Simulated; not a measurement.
# AsNa3, r2SCAN: a self-consistent calculation at fixed positions

Program: an electronic-structure code (development build), plane waves with its own PAW datasets. The cell is a slab in vacuum. It was generated, and needn't be a real material.

## Input

Lengths are in Å, energies in eV and positions fractional. Keys for the starting density, mixing and convergence are left out.

```yaml
crystal:
  lattice:
    - [8.189255, 0.0, 0.0]
    - [-1.389776, 4.62835, 0.0]
    - [0.0, 0.0, 12.799678]
  atoms:
    - { symbol: As, position: [0.948194, 0.022067, 0.010185] }
    - { symbol: Na, position: [0.23563, 0.691328, 0.097038] }
    - { symbol: Na, position: [0.829591, 0.500906, 0.160107] }
    - { symbol: Na, position: [0.594386, 0.904523, 0.04426] }
kpoints:
  mp_grid: { grid: [3, 4, 1], shift: [0.0, 0.0, 0.0] }
magnetization:
  spin_polarized: false
scf:
  occupations: { method: fermi_dirac }
  lower_state_search: "off"
hamiltonian:
  pseudopotentials: { kind: paw }
  xc: r2scan
basis:
  ecutwfc: 500
```

## Result

- Free energy: -9328.8641 eV per cell, -2332.2160 eV per atom (its zero depends on the PAW datasets)
- Energy extrapolated to zero smearing: -9328.8170 eV per cell
- Valence electrons: 42
- k-points at the start of the run: 7
- Spin: not polarised

Electrons near each atom are the smooth valence density's integral over a sphere (radii in Å: As 1.40, Na 1.40). The spheres may overlap, only waves up to 11 Å⁻¹ are summed, and the values aren't ionic charges.

| Atom | Electrons |
|---|---|
| As 1 | 13.71 |
| Na 2 | 8.15 |
| Na 3 | 8.18 |
| Na 4 | 8.24 |

Long-wave Fourier components of the smooth valence density, as the integral over the cell of the density times exp(-iG·r), in electrons:

| h k l | d, Å | Re | Im |
|---|---|---|---|
| 0 0 1 | 12.800 | 35.0 | -15.6 |
| 1 0 0 | 7.843 | 11.5 | 8.30 |
| 1 0 1 | 6.688 | 12.4 | 3.40 |
| 1 0 -1 | 6.688 | 6.59 | 8.78 |
| 0 0 2 | 6.400 | 19.9 | -21.2 |
| 1 0 2 | 4.959 | 7.17 | 0.03 |
| 1 0 -2 | 4.959 | 3.60 | 4.50 |
| 0 1 0 | 4.628 | 8.54 | 9.54 |
| 1 -1 0 | 4.608 | -2.21 | 8.10 |
| 0 1 1 | 4.353 | 16.9 | 13.2 |
| 0 1 -1 | 4.353 | 6.82 | 2.85 |
| 1 -1 1 | 4.336 | -1.42 | 17.2 |
| 1 -1 -1 | 4.336 | 2.63 | 3.27 |
| 0 0 3 | 4.267 | 7.43 | -16.2 |

This state isn't known to be the ground state.
